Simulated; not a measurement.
# Y4O8Cu4, PBE +U: a self-consistent calculation at fixed positions

Program: an electronic-structure code (development build), plane waves with its own PAW datasets. The cell matches entry 1531596 of the Crystallography Open Database, at 1.030 times its volume per atom.

## Input

Lengths are in Å, energies in eV and positions fractional. Keys for the starting density, mixing and convergence are left out.

```yaml
crystal:
  lattice:
    - [3.57330814, 0.0, 0.0]
    - [-3.57330814, 6.18914298, 0.0]
    - [0.0, 0.0, 11.51452024]
  atoms:
    - { symbol: "Y", position: [0.0, 0.0, 0.0] }
    - { symbol: "Y", position: [0.0, 0.5, 0.0] }
    - { symbol: "Y", position: [0.0, 0.0, 0.5] }
    - { symbol: "Y", position: [0.0, 0.5, 0.5] }
    - { symbol: O, position: [0.3333, 0.33335, 0.0905] }
    - { symbol: O, position: [0.3333, 0.83335, 0.0905] }
    - { symbol: O, position: [0.6666, 0.16665, 0.5905] }
    - { symbol: O, position: [0.6666, 0.66665, 0.5905] }
    - { symbol: O, position: [0.3333, 0.33335, 0.4095] }
    - { symbol: O, position: [0.3333, 0.83335, 0.4095] }
    - { symbol: O, position: [0.6667, 0.1667, 0.9095] }
    - { symbol: O, position: [0.6667, 0.6667, 0.9095] }
    - { symbol: Cu, position: [0.3333, 0.33335, 0.25] }
    - { symbol: Cu, position: [0.3333, 0.83335, 0.25] }
    - { symbol: Cu, position: [0.6666, 0.16665, 0.75] }
    - { symbol: Cu, position: [0.6666, 0.66665, 0.75] }
kpoints:
  mp_grid: { grid: [6, 3, 2], shift: [0.0, 0.0, 0.0] }
magnetization:
  spin_polarized: true
scf:
  occupations: { method: fermi_dirac }
hamiltonian:
  pseudopotentials: { kind: paw }
  xc: pbe
  hubbard:
    projectors: all-electron-ortho-atomic
    sites: [{ species: Cu, l: d, u: 4.12, j: 0.5 }]
basis:
  ecutwfc: 420
```

## Result

- Free energy: -46451.1972 eV per cell, -2903.1998 eV per atom (its zero depends on the PAW datasets)
- Energy extrapolated to zero smearing: -46451.1972 eV per cell
- Valence electrons: 168
- k-points at the start of the run: 20
- Spin: collinear, with every site's spin moment under 0.01 μB

Electrons near each atom are the smooth valence density's integral over a sphere (radii in Å: Y 1.40, O 0.95, Cu 1.40). The spheres may overlap, only waves up to 11 Å⁻¹ are summed, and the values aren't ionic charges.

| Atom | Electrons |
|---|---|
| Y 1 | 8.96 |
| Y 2 | 8.96 |
| Y 3 | 8.95 |
| Y 4 | 8.95 |
| O 5 | 5.71 |
| O 6 | 5.71 |
| O 7 | 5.71 |
| O 8 | 5.71 |
| O 9 | 5.71 |
| O 10 | 5.71 |
| O 11 | 5.71 |
| O 12 | 5.71 |
| Cu 13 | 18.99 |
| Cu 14 | 18.99 |
| Cu 15 | 18.99 |
| Cu 16 | 18.99 |

Long-wave Fourier components of the smooth valence density, as its integral over the cell times exp(-iG·r), in electrons:

| h k l | d, Å | Re | Im |
|---|---|---|---|
| 0 0 2 | 5.757 | -16.8 | 0.00 |
| 1 0 0 | 3.095 | -26.4 | -0.01 |
| 1 -2 0 | 3.095 | -26.4 | -0.02 |
| 0 2 0 | 3.095 | -26.4 | 0.00 |
| 1 0 1 | 2.989 | -67.1 | -0.02 |
| 1 0 -1 | 2.989 | 67.2 | 0.02 |
| 1 -2 1 | 2.989 | 67.1 | 0.02 |
| 1 -2 -1 | 2.989 | -67.1 | -0.02 |
| 0 2 1 | 2.989 | 67.2 | 0.00 |
| 0 2 -1 | 2.989 | -67.2 | 0.01 |
| 0 0 4 | 2.879 | 55.0 | 0.00 |
| 1 0 2 | 2.726 | 39.5 | 0.01 |
| 1 0 -2 | 2.726 | 39.5 | 0.00 |
| 1 -2 2 | 2.726 | 39.5 | 0.01 |

This state isn't known to be the ground state.
